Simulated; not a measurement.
# NH3, r2SCAN: a self-consistent calculation at fixed positions

Program: an electronic-structure code (development build), plane waves with its own PAW datasets. The system is an isolated atom, molecule or cluster in a periodic box.

## Input

Lengths are in Å, energies in eV and positions fractional. Keys for the starting density, mixing and convergence are left out.

```yaml
crystal:
  lattice:
    - [10.398542, 0.0, 0.0]
    - [0.0, 9.97306, 0.0]
    - [0.0, 0.0, 10.546386]
  atoms:
    - { symbol: "N", position: [0.486605129, 0.545225775, 0.488730783] }
    - { symbol: H, position: [0.566192556, 0.547684967, 0.427726133] }
    - { symbol: H, position: [0.433807444, 0.452315033, 0.46216294] }
    - { symbol: H, position: [0.503386622, 0.536626073, 0.572273867] }
kpoints:
  mp_grid: { grid: [1, 1, 1], shift: [0.0, 0.0, 0.0] }
magnetization:
  spin_polarized: false
scf:
  occupations: { method: gaussian, width: 0.0123 }
  lower_state_search: "off"
hamiltonian:
  pseudopotentials: { kind: paw }
  xc: r2scan
basis:
  ecutwfc: 500
```

## Result

- Free energy: -433.0589 eV per cell, -108.2647 eV per atom (its zero depends on the PAW datasets)
- Energy extrapolated to zero smearing: -433.0589 eV per cell
- Valence electrons: 8
- k-points at the start of the run: 1
- Spin: not polarised

Electrons near each atom are the smooth valence density's integral over a sphere (radii in Å: N 1.02, H 0.66). The spheres may overlap, only waves up to 11 Å⁻¹ are summed, and the values aren't ionic charges.

| Atom | Electrons |
|---|---|
| N 1 | 5.45 |
| H 2 | 0.90 |
| H 3 | 0.81 |
| H 4 | 1.21 |

Long-wave Fourier components of the smooth valence density, as its integral over the cell times exp(-iG·r), in electrons:

| h k l | d, Å | Re | Im |
|---|---|---|---|
| 0 0 1 | 10.546 | -7.54 | -0.58 |
| 1 0 0 | 10.399 | -7.54 | -0.47 |
| 0 1 0 | 9.973 | -7.34 | 1.70 |
| 1 0 1 | 7.405 | 7.11 | 0.99 |
| 1 0 -1 | 7.405 | 7.11 | -0.05 |
| 0 1 1 | 7.246 | 7.01 | -1.08 |
| 0 1 -1 | 7.246 | 6.83 | -2.13 |
| 1 1 0 | 7.198 | 6.93 | -1.20 |
| 1 -1 0 | 7.198 | 6.92 | 2.04 |
| 1 1 1 | 5.945 | -6.63 | 0.68 |
| 1 1 -1 | 5.945 | -6.46 | 1.54 |
| 1 -1 1 | 5.945 | -6.44 | -2.45 |
| 1 -1 -1 | 5.945 | -6.60 | -1.45 |
| 0 0 2 | 5.273 | 6.32 | 1.02 |

This state isn't known to be the ground state.
